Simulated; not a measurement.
# Nd3Cu3Ga9, a composed functional: a self-consistent calculation at fixed positions

Program: an electronic-structure code (development build), plane waves with its own PAW datasets. The cell is a slab in vacuum. It was generated, and needn't be a real material.

## Input

Lengths are in Å, energies in eV and positions fractional. Keys for the starting density, mixing and convergence are left out.

```yaml
crystal:
  lattice:
    - [6.184577, 0.0, 0.0]
    - [-1.391742, 3.97641, 0.0]
    - [0.0, 0.0, 27.61416437]
  atoms:
    - { symbol: Nd, position: [0.856922, 0.897351, 0.35963288] }
    - { symbol: Nd, position: [0.141796, 0.086888, 0.49341513] }
    - { symbol: Nd, position: [0.369697, 0.149298, 0.63521167] }
    - { symbol: Cu, position: [0.210026, 0.584773, 0.41815197] }
    - { symbol: Cu, position: [0.44776, 0.718234, 0.55564323] }
    - { symbol: Cu, position: [0.707243, 0.845632, 0.69218696] }
    - { symbol: Ga, position: [0.419505, 0.210934, 0.39313969] }
    - { symbol: Ga, position: [0.697899, 0.335109, 0.54190562] }
    - { symbol: Ga, position: [0.953569, 0.435335, 0.67870246] }
    - { symbol: Ga, position: [0.291887, 0.661367, 0.32616582] }
    - { symbol: Ga, position: [0.563874, 0.777759, 0.47192284] }
    - { symbol: Ga, position: [0.822175, 0.914895, 0.60427974] }
    - { symbol: Ga, position: [0.554454, 0.269559, 0.30781305] }
    - { symbol: Ga, position: [0.818757, 0.41723, 0.44634026] }
    - { symbol: Ga, position: [0.085982, 0.522171, 0.58596104] }
kpoints:
  mp_grid: { grid: [3, 5, 1], shift: [0.5, 0.5, 0.0] }
magnetization:
  spin_polarized: false
scf:
  occupations: { method: methfessel_paxton, width: 0.1527 }
  lower_state_search: "off"
hamiltonian:
  pseudopotentials: { kind: paw }
  xc: { exchange: { slater: 0.73, b88: 0.27 }, correlation: pbesol }
efield:
  axis: 3
  dipole_correction: true
  amplitude: 0.251
basis:
  ecutwfc: 420
```

## Result

- Free energy: -74558.7108 eV per cell, -4970.5807 eV per atom (its zero depends on the PAW datasets)
- Energy extrapolated to zero smearing: -74558.6474 eV per cell
- Valence electrons: 216
- k-points at the start of the run: 8
- Spin: not polarised

Electrons near each atom are the smooth valence density's integral over a sphere (radii in Å: Nd 1.40, Cu 1.40, Ga 1.40). The spheres may overlap, only waves up to 11 Å⁻¹ are summed, and the values aren't ionic charges.

| Atom | Electrons |
|---|---|
| Nd 1 | 11.44 |
| Nd 2 | 11.51 |
| Nd 3 | 11.48 |
| Cu 4 | 18.72 |
| Cu 5 | 18.83 |
| Cu 6 | 18.30 |
| Ga 7 | 12.13 |
| Ga 8 | 12.09 |
| Ga 9 | 11.88 |
| Ga 10 | 11.94 |
| Ga 11 | 12.11 |
| Ga 12 | 12.10 |
| Ga 13 | 12.00 |
| Ga 14 | 12.19 |
| Ga 15 | 12.35 |

Long-wave Fourier components of the smooth valence density, as its integral over the cell times exp(-iG·r), in electrons:

| h k l | d, Å | Re | Im |
|---|---|---|---|
| 0 0 1 | 27.614 | -158 | 5.33 |
| 0 0 2 | 13.807 | 39.3 | -3.72 |
| 0 0 3 | 9.205 | 35.7 | -2.12 |
| 0 0 4 | 6.904 | -29.3 | 3.40 |
| 1 0 0 | 5.837 | -18.1 | 7.06 |
| 1 0 1 | 5.711 | -12.0 | 14.4 |
| 1 0 -1 | 5.711 | 37.0 | -12.1 |
| 0 0 5 | 5.523 | -5.30 | 2.62 |
| 1 0 2 | 5.377 | 19.9 | -21.1 |
| 1 0 -2 | 5.377 | -26.5 | -4.27 |
| 1 0 3 | 4.930 | 0.83 | -3.00 |
| 1 0 -3 | 4.930 | 4.47 | 17.0 |
| 0 0 6 | 4.602 | 4.29 | -8.12 |
| 1 0 4 | 4.457 | -21.4 | 35.7 |

This state isn't known to be the ground state.
